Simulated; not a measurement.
# In2Te4Ag2, PBE: a self-consistent calculation at fixed positions

Program: an electronic-structure code (development build), plane waves with its own PAW datasets. The cell matches entry 1509412 of the Crystallography Open Database, at 1.044 times its volume per atom.

## Input

Lengths are in Å, energies in eV and positions fractional. Keys for the starting density, mixing and convergence are left out.

```yaml
crystal:
  lattice:
    - [0.0, 6.561287, 0.0]
    - [6.561287, 0.0, 0.0]
    - [3.280644, 3.280644, -6.408445]
  atoms:
    - { symbol: In, position: [0.5, 0.5, 0.0] }
    - { symbol: In, position: [0.25, 0.75, 0.5] }
    - { symbol: Te, position: [0.375, 0.3868, 0.75] }
    - { symbol: Te, position: [0.6132, 0.125, 0.25] }
    - { symbol: Te, position: [0.875, 0.8632, 0.75] }
    - { symbol: Te, position: [0.1368, 0.625, 0.25] }
    - { symbol: Ag, position: [0.0, 0.0, 0.0] }
    - { symbol: Ag, position: [0.75, 0.25, 0.5] }
kpoints:
  mp_grid: { grid: [3, 3, 3], shift: [0.0, 0.0, 0.0] }
magnetization:
  spin_polarized: false
scf:
  occupations: { method: fermi_dirac }
  lower_state_search: "off"
hamiltonian:
  pseudopotentials: { kind: paw }
  xc: pbe
basis:
  ecutwfc: 420
```

## Result

- Free energy: -54298.7360 eV per cell, -6787.3420 eV per atom (its zero depends on the PAW datasets)
- Energy extrapolated to zero smearing: -54298.7293 eV per cell
- Valence electrons: 128
- k-points at the start of the run: 6
- Spin: not polarised

Electrons near each atom are the smooth valence density's integral over a sphere (radii in Å: In 1.40, Te 1.40, Ag 1.40). The spheres may overlap, only waves up to 11 Å⁻¹ are summed, and the values aren't ionic charges.

| Atom | Electrons |
|---|---|
| In 1 | 11.48 |
| In 2 | 11.48 |
| Te 3 | 14.15 |
| Te 4 | 14.15 |
| Te 5 | 14.15 |
| Te 6 | 14.15 |
| Ag 7 | 17.98 |
| Ag 8 | 17.98 |

Long-wave Fourier components of the smooth valence density, as its integral over the cell times exp(-iG·r), in electrons:

| h k l | d, Å | Re | Im |
|---|---|---|---|
| 0 1 0 | 5.840 | 4.57 | -4.57 |
| 0 1 1 | 5.840 | 4.57 | 4.57 |
| 1 0 0 | 5.840 | 4.57 | 4.57 |
| 1 0 1 | 5.840 | 4.57 | -4.57 |
| 1 1 0 | 3.758 | 46.7 | 44.4 |
| 1 -1 1 | 3.758 | 46.7 | 44.4 |
| 1 1 2 | 3.758 | 46.7 | -44.4 |
| 1 -1 -1 | 3.758 | 46.7 | -44.4 |
| 0 1 -1 | 3.580 | 6.71 | 6.71 |
| 1 0 2 | 3.580 | 6.71 | 6.71 |
| 1 0 -1 | 3.580 | 6.71 | -6.71 |
| 0 1 2 | 3.580 | 6.71 | -6.71 |
| 0 2 1 | 3.281 | 2.83 | 0.00 |
| 2 0 1 | 3.281 | 2.83 | 0.00 |

This state isn't known to be the ground state.
